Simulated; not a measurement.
# Se8Lu4Cd2, a composed functional: a self-consistent calculation at fixed positions

Program: an electronic-structure code (development build), plane waves with its own PAW datasets. The cell is a known structure type with other elements put in, at an estimated volume. It was generated, and needn't be a real material.

## Input

Lengths are in Å, energies in eV and positions fractional. Keys for the starting density, mixing and convergence are left out.

```yaml
crystal:
  lattice:
    - [0.0, 5.722638, 5.722638]
    - [5.722638, 0.0, 5.722638]
    - [5.722638, 5.722638, 0.0]
  atoms:
    - { symbol: Se, position: [0.378, 0.378, 0.378] }
    - { symbol: Se, position: [0.384, 0.872, 0.872] }
    - { symbol: Se, position: [0.378, 0.378, 0.866] }
    - { symbol: Se, position: [0.872, 0.384, 0.872] }
    - { symbol: Se, position: [0.866, 0.378, 0.378] }
    - { symbol: Se, position: [0.872, 0.872, 0.872] }
    - { symbol: Se, position: [0.378, 0.866, 0.378] }
    - { symbol: Se, position: [0.872, 0.872, 0.384] }
    - { symbol: Lu, position: [0.625, 0.625, 0.625] }
    - { symbol: Lu, position: [0.125, 0.625, 0.625] }
    - { symbol: Lu, position: [0.625, 0.625, 0.125] }
    - { symbol: Lu, position: [0.625, 0.125, 0.625] }
    - { symbol: Cd, position: [0.0, 0.0, 0.0] }
    - { symbol: Cd, position: [0.25, 0.25, 0.25] }
kpoints:
  mp_grid: { grid: [3, 3, 3], shift: [0.0, 0.0, 0.0] }
magnetization:
  spin_polarized: false
scf:
  occupations: { method: fermi_dirac, width: 0.0111 }
  lower_state_search: "off"
hamiltonian:
  pseudopotentials: { kind: paw }
  xc: { exchange: r2scan, correlation: pbe }
basis:
  ecutwfc: 500
```

## Result

- Free energy: -119347.6010 eV per cell, -8524.8286 eV per atom (its zero depends on the PAW datasets)
- Energy extrapolated to zero smearing: -119347.6010 eV per cell
- Valence electrons: 268
- k-points at the start of the run: 4
- Spin: not polarised

Electrons near each atom are the smooth valence density's integral over a sphere (radii in Å: Se 1.40, Lu 1.40, Cd 1.40). The spheres may overlap, only waves up to 11 Å⁻¹ are summed, and the values aren't ionic charges.

| Atom | Electrons |
|---|---|
| Se 1 | 15.24 |
| Se 2 | 15.24 |
| Se 3 | 15.24 |
| Se 4 | 15.24 |
| Se 5 | 15.24 |
| Se 6 | 15.24 |
| Se 7 | 15.24 |
| Se 8 | 15.24 |
| Lu 9 | 22.71 |
| Lu 10 | 22.71 |
| Lu 11 | 22.71 |
| Lu 12 | 22.71 |
| Cd 13 | 18.80 |
| Cd 14 | 18.80 |

Long-wave Fourier components of the smooth valence density, as its integral over the cell times exp(-iG·r), in electrons:

| h k l | d, Å | Re | Im |
|---|---|---|---|
| 0 0 1 | 6.608 | -16.2 | 16.2 |
| 0 1 0 | 6.608 | -16.2 | 16.2 |
| 1 0 0 | 6.608 | -16.2 | 16.2 |
| 1 1 1 | 6.608 | -16.2 | -16.2 |
| 0 1 -1 | 4.046 | 31.4 | 0.00 |
| 1 0 -1 | 4.046 | 31.4 | 0.00 |
| 1 1 2 | 4.046 | 31.4 | 0.00 |
| 1 -1 0 | 4.046 | 31.4 | 0.00 |
| 1 2 1 | 4.046 | 31.4 | 0.00 |
| 2 1 1 | 4.046 | 31.4 | 0.00 |
| 0 1 2 | 3.451 | 40.0 | 40.0 |
| 0 2 1 | 3.451 | 40.0 | 40.0 |
| 1 0 2 | 3.451 | 40.0 | 40.0 |
| 1 1 -1 | 3.451 | 40.0 | -40.0 |

This state isn't known to be the ground state.
